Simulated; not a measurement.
# NaRhS2F6, r2SCAN: a self-consistent calculation at fixed positions

Program: an electronic-structure code (development build), plane waves with its own PAW datasets. The cell is a known structure type with other elements put in, at an estimated volume. It was generated, and needn't be a real material.

## Input

Lengths are in Å, energies in eV and positions fractional. Keys for the starting density, mixing and convergence are left out.

```yaml
crystal:
  lattice:
    - [0.0, 3.913255, 3.913255]
    - [3.913255, 0.0, 3.913255]
    - [3.913255, 3.913255, 0.0]
  atoms:
    - { symbol: Na, position: [0.5, 0.5, 0.5] }
    - { symbol: Rh, position: [0.0, 0.0, 0.0] }
    - { symbol: S, position: [0.25, 0.25, 0.25] }
    - { symbol: S, position: [0.75, 0.75, 0.75] }
    - { symbol: F, position: [0.766, 0.234, 0.234] }
    - { symbol: F, position: [0.234, 0.766, 0.234] }
    - { symbol: F, position: [0.234, 0.766, 0.766] }
    - { symbol: F, position: [0.766, 0.234, 0.766] }
    - { symbol: F, position: [0.234, 0.234, 0.766] }
    - { symbol: F, position: [0.766, 0.766, 0.234] }
kpoints:
  mp_grid: { grid: [4, 4, 4], shift: [0.0, 0.0, 0.0] }
magnetization:
  spin_polarized: false
scf:
  occupations: { method: fermi_dirac }
  lower_state_search: "off"
hamiltonian:
  pseudopotentials: { kind: paw }
  xc: r2scan
basis:
  ecutwfc: 500
```

## Result

- Free energy: -14565.1434 eV per cell, -1456.5143 eV per atom (its zero depends on the PAW datasets)
- Energy extrapolated to zero smearing: -14564.9387 eV per cell
- Valence electrons: 80
- k-points at the start of the run: 8
- Spin: not polarised

Electrons near each atom are the smooth valence density's integral over a sphere (radii in Å: Na 1.40, Rh 1.40, S 1.32, F 0.96). The spheres may overlap, only waves up to 11 Å⁻¹ are summed, and the values aren't ionic charges.

| Atom | Electrons |
|---|---|
| Na 1 | 8.95 |
| Rh 2 | 18.05 |
| S 3 | 4.71 |
| S 4 | 4.71 |
| F 5 | 6.76 |
| F 6 | 6.76 |
| F 7 | 6.76 |
| F 8 | 6.76 |
| F 9 | 6.76 |
| F 10 | 6.76 |

Long-wave Fourier components of the smooth valence density, as its integral over the cell times exp(-iG·r), in electrons:

| h k l | d, Å | Re | Im |
|---|---|---|---|
| 0 1 0 | 4.519 | 9.43 | 0.00 |
| 1 0 0 | 4.519 | 9.43 | 0.00 |
| 1 1 1 | 4.519 | 9.43 | 0.00 |
| 0 0 1 | 4.519 | 9.43 | 0.00 |
| 0 1 1 | 3.913 | 25.0 | 0.00 |
| 1 0 1 | 3.913 | 25.0 | 0.00 |
| 1 1 0 | 3.913 | 25.0 | 0.00 |
| 1 1 2 | 2.767 | 10.4 | 0.00 |
| 1 2 1 | 2.767 | 10.4 | 0.00 |
| 1 -1 0 | 2.767 | 10.4 | 0.00 |
| 2 1 1 | 2.767 | 10.4 | 0.00 |
| 0 1 -1 | 2.767 | 10.4 | 0.00 |
| 1 0 -1 | 2.767 | 10.4 | 0.00 |
| 0 1 2 | 2.360 | 1.49 | 0.00 |

This state isn't known to be the ground state.
